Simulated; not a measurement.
# RbISe3, r2SCAN: a self-consistent calculation at fixed positions

Program: an electronic-structure code (development build), plane waves with its own PAW datasets. The cell is a known structure type with other elements put in, at an estimated volume. It was generated, and needn't be a real material.

## Input

Lengths are in Å, energies in eV and positions fractional. Keys for the starting density, mixing and convergence are left out.

```yaml
crystal:
  lattice:
    - [5.082553, 0.0, 0.0]
    - [0.0, 5.082553, 0.0]
    - [0.0, 0.0, 5.082553]
  atoms:
    - { symbol: Rb, position: [0.0, 0.0, 0.0] }
    - { symbol: I, position: [0.5, 0.5, 0.5] }
    - { symbol: Se, position: [0.5, 0.5, 0.0] }
    - { symbol: Se, position: [0.0, 0.5, 0.5] }
    - { symbol: Se, position: [0.5, 0.0, 0.5] }
kpoints:
  mp_grid: { grid: [4, 4, 4], shift: [0.5, 0.5, 0.5] }
magnetization:
  spin_polarized: false
scf:
  occupations: { method: fermi_dirac, width: 0.023 }
  lower_state_search: "off"
hamiltonian:
  pseudopotentials: { kind: paw }
  xc: r2scan
basis:
  ecutwfc: 500
```

## Result

- Free energy: -27238.8947 eV per cell, -5447.7789 eV per atom (its zero depends on the PAW datasets)
- Energy extrapolated to zero smearing: -27238.8945 eV per cell
- Valence electrons: 74
- k-points at the start of the run: 4
- Spin: not polarised

Electrons near each atom are the smooth valence density's integral over a sphere (radii in Å: Rb 1.40, I 1.40, Se 1.40). The spheres may overlap, only waves up to 11 Å⁻¹ are summed, and the values aren't ionic charges.

| Atom | Electrons |
|---|---|
| Rb 1 | 7.45 |
| I 2 | 15.28 |
| Se 3 | 15.13 |
| Se 4 | 15.13 |
| Se 5 | 15.13 |

Long-wave Fourier components of the smooth valence density, as its integral over the cell times exp(-iG·r), in electrons:

| h k l | d, Å | Re | Im |
|---|---|---|---|
| 0 0 1 | 5.083 | -20.7 | 0.00 |
| 0 1 0 | 5.083 | -20.7 | 0.00 |
| 1 0 0 | 5.083 | -20.7 | 0.00 |
| 0 1 1 | 3.594 | 4.23 | 0.00 |
| 0 1 -1 | 3.594 | 4.23 | 0.00 |
| 1 0 1 | 3.594 | 4.23 | 0.00 |
| 1 0 -1 | 3.594 | 4.23 | 0.00 |
| 1 1 0 | 3.594 | 4.23 | 0.00 |
| 1 -1 0 | 3.594 | 4.23 | 0.00 |
| 1 1 1 | 2.934 | 26.5 | 0.00 |
| 1 1 -1 | 2.934 | 26.5 | 0.00 |
| 1 -1 1 | 2.934 | 26.5 | 0.00 |
| 1 -1 -1 | 2.934 | 26.5 | 0.00 |
| 0 0 2 | 2.541 | 40.8 | 0.00 |

This state isn't known to be the ground state.
